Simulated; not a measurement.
# C5NH4, r2SCAN0: a self-consistent calculation at fixed positions

Program: an electronic-structure code (development build), plane waves with its own PAW datasets. The system is an isolated atom, molecule or cluster in a periodic box.

## Input

Lengths are in Å, energies in eV and positions fractional. Keys for the starting density, mixing and convergence are left out.

```yaml
crystal:
  lattice:
    - [13.919411, 0.0, 0.0]
    - [0.0, 11.715952, 0.0]
    - [0.0, 0.0, 11.443054]
  atoms:
    - { symbol: C, position: [0.435532294, 0.614725904, 0.563082607], spin: 1.0 }
    - { symbol: C, position: [0.406634649, 0.528631615, 0.481201868] }
    - { symbol: C, position: [0.474938061, 0.452579791, 0.447948347] }
    - { symbol: C, position: [0.566349271, 0.453165871, 0.495189175] }
    - { symbol: C, position: [0.587921381, 0.540296558, 0.577998517] }
    - { symbol: "N", position: [0.524677387, 0.609676275, 0.605268916] }
    - { symbol: H, position: [0.337124228, 0.529589744, 0.445737772] }
    - { symbol: H, position: [0.455701132, 0.385274096, 0.383408023] }
    - { symbol: H, position: [0.620965925, 0.3929811, 0.46816745] }
    - { symbol: H, position: [0.662875772, 0.543095833, 0.616591977] }
kpoints:
  mp_grid: { grid: [1, 1, 1], shift: [0, 0, 0] }
magnetization:
  spin_polarized: true
scf:
  occupations: { method: fermi_dirac }
hamiltonian:
  pseudopotentials: { kind: paw }
  xc: r2scan0
basis:
  ecutwfc: 500
```

## Result

- Free energy: -1702.5556 eV per cell, -170.2556 eV per atom (its zero depends on the PAW datasets)
- Valence electrons: 29
- k-points at the start of the run: 1
- Spin: collinear
- Total spin moment of the cell: about 1.0 μB

Electrons near each atom are the smooth valence density's integral over a sphere (radii in Å: C 1.06, N 1.02, H 0.66). The spheres may overlap, only waves up to 11 Å⁻¹ are summed, and the values aren't ionic charges. The spin moments are the program's own, from other spheres that don't overlap.

| Atom | Electrons | Spin moment, μB |
|---|---|---|
| C 1 | 4.37 | 0.28 |
| C 2 | 4.73 | 0.01 |
| C 3 | 4.75 | 0.01 |
| C 4 | 4.69 | -0.01 |
| C 5 | 5.02 | 0.02 |
| N 6 | 5.68 | 0.06 |
| H 7 | 0.93 | 0.00 |
| H 8 | 0.85 | 0.01 |
| H 9 | 0.88 | 0.00 |
| H 10 | 0.83 | 0.00 |

Long-wave Fourier components of the smooth valence density, as its integral over the cell times exp(-iG·r), in electrons:

| h k l | d, Å | Re | Im |
|---|---|---|---|
| 1 0 0 | 13.919 | -25.1 | 0.46 |
| 0 1 0 | 11.716 | -24.8 | 4.39 |
| 0 0 1 | 11.443 | -25.3 | 4.09 |
| 1 1 0 | 8.963 | 22.2 | -4.37 |
| 1 -1 0 | 8.963 | 20.6 | 3.37 |
| 1 0 1 | 8.839 | 19.9 | -3.71 |
| 1 0 -1 | 8.839 | 23.9 | 3.47 |
| 0 1 1 | 8.186 | 17.6 | -6.42 |
| 0 1 -1 | 8.186 | 26.0 | -0.34 |
| 1 1 1 | 7.056 | -14.0 | 5.46 |
| 1 1 -1 | 7.056 | -25.4 | 0.82 |
| 1 -1 1 | 7.056 | -19.8 | 0.13 |
| 1 -1 -1 | 7.056 | -15.9 | -5.72 |
| 2 0 0 | 6.960 | 15.9 | -0.70 |

This state isn't known to be the ground state.
